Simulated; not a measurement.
# Dy2Si4, r2SCAN: a self-consistent calculation at fixed positions

Program: an electronic-structure code (development build), plane waves with its own PAW datasets. The cell is a known structure type with other elements put in, at an estimated volume. It was generated, and needn't be a real material.

## Input

Lengths are in Å, energies in eV and positions fractional. Keys for the starting density, mixing and convergence are left out.

```yaml
crystal:
  lattice:
    - [0.0, 3.994146, 0.0]
    - [3.994146, 0.0, 0.0]
    - [1.997073, 1.997073, -6.913914]
  atoms:
    - { symbol: Dy, position: [0.0, 0.0, 0.0] }
    - { symbol: Dy, position: [0.75, 0.25, 0.5] }
    - { symbol: Si, position: [0.417, 0.417, 0.166] }
    - { symbol: Si, position: [0.167, 0.667, 0.666] }
    - { symbol: Si, position: [0.333, 0.833, 0.334] }
    - { symbol: Si, position: [0.583, 0.583, 0.834] }
kpoints:
  mp_grid: { grid: [5, 5, 3], shift: [0.0, 0.0, 0.0] }
magnetization:
  spin_polarized: false
scf:
  occupations: { method: fermi_dirac }
  lower_state_search: standard
hamiltonian:
  pseudopotentials: { kind: paw }
  xc: r2scan
basis:
  ecutwfc: 500
```

## Result

- Free energy: -23787.0038 eV per cell, -3964.5006 eV per atom (its zero depends on the PAW datasets)
- Energy extrapolated to zero smearing: -23786.7222 eV per cell
- Valence electrons: 56
- k-points at the start of the run: 24
- Spin: not polarised

Electrons near each atom are the smooth valence density's integral over a sphere (radii in Å: Dy 1.40, Si 1.40). The spheres may overlap, only waves up to 11 Å⁻¹ are summed, and the values aren't ionic charges.

| Atom | Electrons |
|---|---|
| Dy 1 | 17.93 |
| Dy 2 | 17.93 |
| Si 3 | 3.73 |
| Si 4 | 3.73 |
| Si 5 | 3.73 |
| Si 6 | 3.73 |

Long-wave Fourier components of the smooth valence density, as its integral over the cell times exp(-iG·r), in electrons:

| h k l | d, Å | Re | Im |
|---|---|---|---|
| 0 1 0 | 3.837 | 11.5 | -11.5 |
| 0 1 1 | 3.837 | 11.5 | 11.5 |
| 1 0 0 | 3.837 | 11.5 | 11.5 |
| 1 0 1 | 3.837 | 11.5 | -11.5 |
| 0 0 2 | 3.457 | 24.7 | 0.00 |
| 0 1 2 | 3.018 | 12.6 | -12.6 |
| 0 1 -1 | 3.018 | 12.6 | 12.6 |
| 1 0 2 | 3.018 | 12.6 | 12.6 |
| 1 0 -1 | 3.018 | 12.6 | -12.6 |
| 1 1 0 | 2.615 | 24.0 | 0.00 |
| 1 1 2 | 2.615 | 24.0 | 0.00 |
| 1 -1 1 | 2.615 | 24.0 | 0.00 |
| 1 -1 -1 | 2.615 | 24.0 | 0.00 |
| 0 1 3 | 2.274 | 10.5 | 10.5 |

This state isn't known to be the ground state.
